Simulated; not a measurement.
# B3LiCa4N6, RPBE: a self-consistent calculation at fixed positions

Program: an electronic-structure code (development build), plane waves with its own PAW datasets. The cell matches entry 8103446 of the Crystallography Open Database, at 1.049 times its volume per atom.

## Input

Lengths are in Å, energies in eV and positions fractional. Keys for the starting density, mixing and convergence are left out.

```yaml
crystal:
  lattice:
    - [-3.614855, 3.614855, 3.614855]
    - [3.614855, -3.614855, 3.614855]
    - [3.614855, 3.614855, -3.614855]
  atoms:
    - { symbol: B, position: [0.0, 0.5, 0.5] }
    - { symbol: B, position: [0.5, 0.0, 0.5] }
    - { symbol: B, position: [0.5, 0.5, 0.0] }
    - { symbol: Li, position: [0.0, 0.0, 0.0] }
    - { symbol: Ca, position: [0.5, 0.5, 0.5] }
    - { symbol: Ca, position: [0.5, 0.0, 0.0] }
    - { symbol: Ca, position: [0.0, 0.0, 0.5] }
    - { symbol: Ca, position: [0.0, 0.5, 0.0] }
    - { symbol: "N", position: [0.0, 0.313, 0.313] }
    - { symbol: "N", position: [0.313, 0.0, 0.313] }
    - { symbol: "N", position: [0.0, 0.687, 0.687] }
    - { symbol: "N", position: [0.687, 0.0, 0.687] }
    - { symbol: "N", position: [0.313, 0.313, 0.0] }
    - { symbol: "N", position: [0.687, 0.687, 0.0] }
kpoints:
  mp_grid: { grid: [4, 4, 4], shift: [0.0, 0.0, 0.0] }
magnetization:
  spin_polarized: false
scf:
  occupations: { method: fermi_dirac }
  lower_state_search: "off"
hamiltonian:
  pseudopotentials: { kind: paw }
  xc: rpbe
basis:
  ecutwfc: 420
```

## Result

- Free energy: -10290.2001 eV per cell, -735.0143 eV per atom (its zero depends on the PAW datasets)
- Energy extrapolated to zero smearing: -10290.2001 eV per cell
- Valence electrons: 82
- k-points at the start of the run: 8
- Spin: not polarised

Electrons near each atom are the smooth valence density's integral over a sphere (radii in Å: B 1.15, Li 1.40, Ca 1.40, N 1.02). The spheres may overlap, only waves up to 11 Å⁻¹ are summed, and the values aren't ionic charges.

| Atom | Electrons |
|---|---|
| B 1 | 4.38 |
| B 2 | 4.38 |
| B 3 | 4.38 |
| Li 4 | 2.99 |
| Ca 5 | 8.46 |
| Ca 6 | 8.46 |
| Ca 7 | 8.46 |
| Ca 8 | 8.46 |
| N 9 | 5.08 |
| N 10 | 5.08 |
| N 11 | 5.08 |
| N 12 | 5.08 |
| N 13 | 5.08 |
| N 14 | 5.08 |

Long-wave Fourier components of the smooth valence density, as its integral over the cell times exp(-iG·r), in electrons:

| h k l | d, Å | Re | Im |
|---|---|---|---|
| 1 0 0 | 5.112 | 2.40 | 0.00 |
| 0 0 1 | 5.112 | 2.40 | 0.00 |
| 0 1 0 | 5.112 | 2.40 | 0.00 |
| 0 1 -1 | 5.112 | 2.40 | 0.00 |
| 1 0 -1 | 5.112 | 2.40 | 0.00 |
| 1 -1 0 | 5.112 | 2.40 | 0.00 |
| 1 1 -1 | 3.615 | -8.45 | 0.00 |
| 1 -1 1 | 3.615 | -8.45 | 0.00 |
| 1 -1 -1 | 3.615 | -8.45 | 0.00 |
| 0 1 1 | 2.951 | -9.79 | 0.00 |
| 0 1 -2 | 2.951 | -9.79 | 0.00 |
| 0 2 -1 | 2.951 | -9.79 | 0.00 |
| 1 0 1 | 2.951 | -9.79 | 0.00 |
| 1 1 0 | 2.951 | -9.79 | 0.00 |

This state isn't known to be the ground state.
